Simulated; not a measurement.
# Cu2Ga2Se4, r2SCAN: a self-consistent calculation at fixed positions

Program: an electronic-structure code (development build), plane waves with its own PAW datasets. The cell is strained, with displaced atoms. It was generated, and needn't be a real material.

## Input

Lengths are in Å, energies in eV and positions fractional. Keys for the starting density, mixing and convergence are left out.

```yaml
crystal:
  lattice:
    - [0.018847, 5.569515, -0.016838]
    - [5.576534, 0.018847, -0.034219]
    - [2.831263, 2.810701, -5.460963]
  atoms:
    - { symbol: Cu, position: [0.973671, 0.992937, 0.009412] }
    - { symbol: Cu, position: [0.764826, 0.272079, 0.481029] }
    - { symbol: Ga, position: [0.500012, 0.499003, 0.996302] }
    - { symbol: Ga, position: [0.262053, 0.744852, 0.509186] }
    - { symbol: Se, position: [0.362211, 0.36674, 0.727155] }
    - { symbol: Se, position: [0.642392, 0.125526, 0.21331] }
    - { symbol: Se, position: [0.903301, 0.879337, 0.726835] }
    - { symbol: Se, position: [0.123738, 0.615988, 0.238252] }
kpoints:
  mp_grid: { grid: [4, 4, 4], shift: [0.5, 0.5, 0.0] }
magnetization:
  spin_polarized: false
scf:
  occupations: { method: fermi_dirac }
  lower_state_search: "off"
hamiltonian:
  pseudopotentials: { kind: paw }
  xc: r2scan
basis:
  ecutwfc: 500
```

## Result

- Free energy: -42759.2736 eV per cell, -5344.9092 eV per atom (its zero depends on the PAW datasets)
- Energy extrapolated to zero smearing: -42759.2735 eV per cell
- Valence electrons: 128
- k-points at the start of the run: 32
- Spin: not polarised

Electrons near each atom are the smooth valence density's integral over a sphere (radii in Å: Cu 1.40, Ga 1.40, Se 1.40). The spheres may overlap, only waves up to 11 Å⁻¹ are summed, and the values aren't ionic charges.

| Atom | Electrons |
|---|---|
| Cu 1 | 18.89 |
| Cu 2 | 18.67 |
| Ga 3 | 12.10 |
| Ga 4 | 12.32 |
| Se 5 | 15.27 |
| Se 6 | 15.37 |
| Se 7 | 15.23 |
| Se 8 | 15.25 |

Long-wave Fourier components of the smooth valence density, as its integral over the cell times exp(-iG·r), in electrons:

| h k l | d, Å | Re | Im |
|---|---|---|---|
| 0 0 1 | 5.435 | 0.30 | -2.08 |
| 0 1 1 | 4.986 | 7.83 | 5.56 |
| 1 0 1 | 4.969 | 9.65 | -1.55 |
| 1 0 0 | 4.945 | 10.1 | 7.28 |
| 0 1 0 | 4.937 | 3.50 | -6.55 |
| 1 1 1 | 3.954 | 0.22 | 6.13 |
| 1 -1 0 | 3.927 | -0.12 | 2.67 |
| 1 1 2 | 3.217 | 60.5 | -43.1 |
| 1 -1 -1 | 3.190 | 38.6 | -43.2 |
| 1 1 0 | 3.178 | 49.2 | 44.1 |
| 1 -1 1 | 3.177 | 44.6 | 47.0 |
| 0 1 2 | 3.055 | 5.90 | -9.28 |
| 1 0 2 | 3.046 | 0.47 | 9.23 |
| 1 0 -1 | 3.029 | -1.67 | -0.93 |

This state isn't known to be the ground state.
